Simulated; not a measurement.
# Br6Cl2H2, PBE: a self-consistent calculation at fixed positions

Program: an electronic-structure code (development build), plane waves with its own PAW datasets. The cell is a known structure type with other elements put in, then strained and with its atoms displaced. It was generated, and needn't be a real material.

## Input

Lengths are in Å, energies in eV and positions fractional. Keys for the starting density, mixing and convergence are left out.

```yaml
crystal:
  lattice:
    - [3.366085, 5.836919, -0.041258]
    - [-3.591396, 5.967002, -0.082147]
    - [0.04711, -0.082089, 7.72915]
  atoms:
    - { symbol: Br, position: [0.689015, 0.941717, 0.003676] }
    - { symbol: Br, position: [0.057358, 0.633584, 0.497931] }
    - { symbol: Br, position: [0.366649, 0.692759, 0.998514] }
    - { symbol: Br, position: [0.308377, 0.0576, 0.495487] }
    - { symbol: Br, position: [0.938718, 0.370119, 4.3e-05] }
    - { symbol: Br, position: [0.633966, 0.307148, 0.497728] }
    - { symbol: Cl, position: [0.667902, 0.666597, 0.08404] }
    - { symbol: Cl, position: [0.332828, 0.332655, 0.583045] }
    - { symbol: H, position: [0.669884, 0.66599, 0.23298] }
    - { symbol: H, position: [0.329158, 0.336088, 0.731274] }
kpoints:
  mp_grid: { grid: [3, 3, 3], shift: [0.0, 0.5, 0.5] }
magnetization:
  spin_polarized: false
scf:
  occupations: { method: fermi_dirac }
  lower_state_search: "off"
hamiltonian:
  pseudopotentials: { kind: paw }
  xc: pbe
basis:
  ecutwfc: 420
```

## Result

- Free energy: -18873.9490 eV per cell, -1887.3949 eV per atom (its zero depends on the PAW datasets)
- Energy extrapolated to zero smearing: -18873.7759 eV per cell
- Valence electrons: 58
- k-points at the start of the run: 14
- Spin: not polarised

Electrons near each atom are the smooth valence density's integral over a sphere (radii in Å: Br 1.40, Cl 1.28, H 0.66). The spheres may overlap, only waves up to 11 Å⁻¹ are summed, and the values aren't ionic charges.

| Atom | Electrons |
|---|---|
| Br 1 | 6.23 |
| Br 2 | 6.20 |
| Br 3 | 6.28 |
| Br 4 | 6.23 |
| Br 5 | 6.25 |
| Br 6 | 6.26 |
| Cl 7 | 7.15 |
| Cl 8 | 7.10 |
| H 9 | 0.97 |
| H 10 | 0.98 |

Long-wave Fourier components of the smooth valence density, as its integral over the cell times exp(-iG·r), in electrons:

| h k l | d, Å | Re | Im |
|---|---|---|---|
| 0 0 1 | 7.728 | -0.06 | -0.46 |
| 0 1 0 | 6.091 | -7.47 | 0.12 |
| 1 1 0 | 5.898 | -7.65 | -0.05 |
| 1 0 0 | 5.894 | -7.37 | 0.13 |
| 0 1 -1 | 4.832 | -5.58 | 13.4 |
| 0 1 1 | 4.736 | 5.36 | 12.9 |
| 1 1 -1 | 4.736 | 5.34 | -13.3 |
| 1 0 -1 | 4.688 | -5.67 | 13.0 |
| 1 0 1 | 4.685 | 5.41 | 13.1 |
| 1 1 1 | 4.642 | -5.39 | -12.7 |
| 0 0 2 | 3.864 | 27.5 | -7.78 |
| 1 2 0 | 3.479 | -0.42 | -0.04 |
| 1 -1 0 | 3.477 | -0.75 | -0.19 |
| 2 1 0 | 3.369 | -0.35 | -0.04 |

This state isn't known to be the ground state.
